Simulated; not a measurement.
# ClLuO3Bi2, a composed functional: a self-consistent calculation at fixed positions

Program: an electronic-structure code (development build), plane waves with its own PAW datasets. The cell is a crystal's, with a point defect. It was generated, and needn't be a real material.

## Input

Lengths are in Å, energies in eV and positions fractional. Keys for the starting density, mixing and convergence are left out.

```yaml
crystal:
  lattice:
    - [3.87936, -0.022766, -0.047426]
    - [-0.022766, 3.947115, -0.027739]
    - [-0.109857, -0.064253, 8.884504]
  atoms:
    - { symbol: Cl, position: [0.064046, 0.042384, 0.493896] }
    - { symbol: Lu, position: [0.995954, 0.017471, 0.007786] }
    - { symbol: O, position: [0.93223, 0.452923, 0.86086] }
    - { symbol: O, position: [0.539345, 0.027389, 0.145632] }
    - { symbol: O, position: [0.985355, 0.49582, 0.139231] }
    - { symbol: Bi, position: [0.483335, 0.432966, 0.678616] }
    - { symbol: Bi, position: [0.466736, 0.483506, 0.291655] }
kpoints:
  mp_grid: { grid: [5, 5, 2], shift: [0.0, 0.0, 0.5] }
magnetization:
  spin_polarized: false
scf:
  occupations: { method: fermi_dirac }
  lower_state_search: "off"
hamiltonian:
  pseudopotentials: { kind: paw }
  xc: { exchange: r2scan, correlation: pbe }
total_charge: 2
basis:
  ecutwfc: 500
```

## Result

- Free energy: -42372.7955 eV per cell, -6053.2565 eV per atom (its zero depends on the PAW datasets)
- Energy extrapolated to zero smearing: -42372.7670 eV per cell
- Valence electrons: 78
- k-points at the start of the run: 25
- Spin: not polarised

Electrons near each atom are the smooth valence density's integral over a sphere (radii in Å: Cl 1.28, Lu 1.40, O 0.95, Bi 1.40). The spheres may overlap, only waves up to 11 Å⁻¹ are summed, and the values aren't ionic charges.

| Atom | Electrons |
|---|---|
| Cl 1 | 6.12 |
| Lu 2 | 22.79 |
| O 3 | 5.53 |
| O 4 | 5.64 |
| O 5 | 5.62 |
| Bi 6 | 12.28 |
| Bi 7 | 12.41 |

Long-wave Fourier components of the smooth valence density, as its integral over the cell times exp(-iG·r), in electrons:

| h k l | d, Å | Re | Im |
|---|---|---|---|
| 0 0 1 | 8.882 | 18.8 | -7.09 |
| 0 0 2 | 4.441 | 6.42 | -9.87 |
| 0 1 0 | 3.947 | 0.09 | -10.9 |
| 1 0 0 | 3.878 | 9.49 | -0.47 |
| 0 1 -1 | 3.626 | 14.6 | 2.99 |
| 0 1 1 | 3.587 | 19.9 | -4.19 |
| 1 0 -1 | 3.587 | 25.6 | 2.46 |
| 1 0 1 | 3.522 | 22.8 | 8.40 |
| 0 1 -2 | 2.971 | 33.4 | 4.31 |
| 0 0 3 | 2.961 | 14.5 | -0.99 |
| 1 0 -2 | 2.958 | 30.9 | -4.31 |
| 0 1 2 | 2.929 | 29.6 | -3.68 |
| 1 0 2 | 2.886 | 30.1 | 4.64 |
| 1 -1 0 | 2.783 | 20.7 | -0.15 |

This state isn't known to be the ground state.
